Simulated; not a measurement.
# As3K3S6, PBEsol: a self-consistent calculation at fixed positions

Program: an electronic-structure code (development build), plane waves with its own PAW datasets. The cell is a slab in vacuum. It was generated, and needn't be a real material.

## Input

Lengths are in Å, energies in eV and positions fractional. Keys for the starting density, mixing and convergence are left out.

```yaml
crystal:
  lattice:
    - [7.497984, 0.0, 0.0]
    - [1.040685, -3.8239, 0.0]
    - [0.0, 0.0, 23.98892733]
  atoms:
    - { symbol: As, position: [0.489247, 0.451861, 0.3039711] }
    - { symbol: As, position: [0.415999, 0.977255, 0.44731224] }
    - { symbol: As, position: [0.310503, 0.51692, 0.59193666] }
    - { symbol: K, position: [0.939806, 0.687681, 0.37586998] }
    - { symbol: K, position: [0.84713, 0.298318, 0.51748309] }
    - { symbol: K, position: [0.772809, 0.792101, 0.66145653] }
    - { symbol: S, position: [0.631504, 0.370516, 0.41303523] }
    - { symbol: S, position: [0.54126, 0.881731, 0.55391843] }
    - { symbol: S, position: [0.462165, 0.430603, 0.6960289] }
    - { symbol: S, position: [0.261451, 0.054625, 0.34163202] }
    - { symbol: S, position: [0.18739, 0.591289, 0.48479746] }
    - { symbol: S, position: [0.075876, 0.13371, 0.63205126] }
kpoints:
  mp_grid: { grid: [3, 5, 1], shift: [0.0, 0.0, 0.0] }
magnetization:
  spin_polarized: false
scf:
  occupations: { method: fermi_dirac }
hamiltonian:
  pseudopotentials: { kind: paw }
  xc: pbesol
basis:
  ecutwfc: 420
efield:
  axis: 3
  dipole_correction: true
```

## Result

- Free energy: -24298.2731 eV per cell, -2024.8561 eV per atom (its zero depends on the PAW datasets)
- Energy extrapolated to zero smearing: -24298.1172 eV per cell
- Valence electrons: 108
- k-points at the start of the run: 8
- Spin: not polarised

Electrons near each atom are the smooth valence density's integral over a sphere (radii in Å: As 1.40, K 1.40, S 1.32). The spheres may overlap, only waves up to 11 Å⁻¹ are summed, and the values aren't ionic charges.

| Atom | Electrons |
|---|---|
| As 1 | 13.48 |
| As 2 | 13.55 |
| As 3 | 13.48 |
| K 4 | 7.85 |
| K 5 | 7.88 |
| K 6 | 7.87 |
| S 7 | 5.16 |
| S 8 | 5.14 |
| S 9 | 4.93 |
| S 10 | 5.05 |
| S 11 | 5.14 |
| S 12 | 5.07 |

Long-wave Fourier components of the smooth valence density, as the integral over the cell of the density times exp(-iG·r), in electrons:

| h k l | d, Å | Re | Im |
|---|---|---|---|
| 0 0 1 | 23.989 | -77.1 | -5.09 |
| 0 0 2 | 11.995 | 16.1 | 2.23 |
| 0 0 3 | 7.996 | 19.0 | 4.32 |
| 1 0 0 | 7.235 | -25.2 | -12.2 |
| 1 0 1 | 6.927 | 12.5 | 19.2 |
| 1 0 -1 | 6.927 | 15.9 | 0.90 |
| 1 0 2 | 6.195 | 1.88 | -12.6 |
| 1 0 -2 | 6.195 | 4.68 | 1.81 |
| 0 0 4 | 5.997 | -12.4 | -3.86 |
| 1 0 3 | 5.365 | 2.84 | -0.97 |
| 1 0 -3 | 5.365 | -11.6 | 2.37 |
| 0 0 5 | 4.798 | -5.03 | -5.35 |
| 1 0 4 | 4.617 | -15.6 | 7.06 |
| 1 0 -4 | 4.617 | 0.44 | 0.08 |

This state isn't known to be the ground state.
